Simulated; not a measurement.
# CdAs2Bi6, a composed functional: a self-consistent calculation at fixed positions

Program: an electronic-structure code (development build), plane waves with its own PAW datasets. The cell is a known structure type with other elements put in, at an estimated volume. It was generated, and needn't be a real material.

## Input

Lengths are in Å, energies in eV and positions fractional. Keys for the starting density, mixing and convergence are left out.

```yaml
crystal:
  lattice:
    - [6.272836, 0.0, 0.0]
    - [-3.136418, 5.432438, 0.0]
    - [0.0, 0.0, 6.323649]
  atoms:
    - { symbol: Cd, position: [0.0, 0.0, 0.0] }
    - { symbol: As, position: [0.3333, 0.6667, 0.5] }
    - { symbol: As, position: [0.6667, 0.3333, 0.5] }
    - { symbol: Bi, position: [0.6243, 0.0, 0.2913] }
    - { symbol: Bi, position: [0.0, 0.6243, 0.2913] }
    - { symbol: Bi, position: [0.3757, 0.3757, 0.2913] }
    - { symbol: Bi, position: [0.0, 0.3757, 0.7087] }
    - { symbol: Bi, position: [0.3757, 0.0, 0.7087] }
    - { symbol: Bi, position: [0.6243, 0.6243, 0.7087] }
kpoints:
  mp_grid: { grid: [4, 4, 3], shift: [0.0, 0.0, 0.5] }
magnetization:
  spin_polarized: false
scf:
  occupations: { method: fermi_dirac }
  lower_state_search: "off"
hamiltonian:
  pseudopotentials: { kind: paw }
  xc:
    exchange: { pbe: { weight: 1.0, kappa: 0.753, mu: 0.2289 } }
    correlation: pbe
basis:
  ecutwfc: 420
```

## Result

- Free energy: -92423.8638 eV per cell, -10269.3182 eV per atom (its zero depends on the PAW datasets)
- Energy extrapolated to zero smearing: -92423.7778 eV per cell
- Valence electrons: 140
- k-points at the start of the run: 17
- Spin: not polarised

Electrons near each atom are the smooth valence density's integral over a sphere (radii in Å: Cd 1.40, As 1.40, Bi 1.40). The spheres may overlap, only waves up to 11 Å⁻¹ are summed, and the values aren't ionic charges.

| Atom | Electrons |
|---|---|
| Cd 1 | 18.82 |
| As 2 | 15.57 |
| As 3 | 15.57 |
| Bi 4 | 13.23 |
| Bi 5 | 13.23 |
| Bi 6 | 13.23 |
| Bi 7 | 13.23 |
| Bi 8 | 13.23 |
| Bi 9 | 13.23 |

Long-wave Fourier components of the smooth valence density, as its integral over the cell times exp(-iG·r), in electrons:

| h k l | d, Å | Re | Im |
|---|---|---|---|
| 0 0 1 | 6.324 | -28.4 | 0.00 |
| 0 1 0 | 5.432 | -5.62 | 0.00 |
| 1 0 0 | 5.432 | -5.62 | 0.00 |
| 1 -1 0 | 5.432 | -5.64 | 0.00 |
| 0 1 1 | 4.121 | 30.0 | 0.00 |
| 0 1 -1 | 4.121 | 30.0 | 0.00 |
| 1 0 1 | 4.121 | 30.0 | 0.00 |
| 1 0 -1 | 4.121 | 30.0 | 0.00 |
| 1 -1 1 | 4.121 | 30.0 | 0.00 |
| 1 -1 -1 | 4.121 | 30.0 | 0.00 |
| 0 0 2 | 3.162 | -8.57 | 0.00 |
| 1 1 0 | 3.136 | 11.3 | 0.00 |
| 1 -2 0 | 3.136 | 11.3 | 0.00 |
| 2 -1 0 | 3.136 | 11.3 | 0.00 |

This state isn't known to be the ground state.
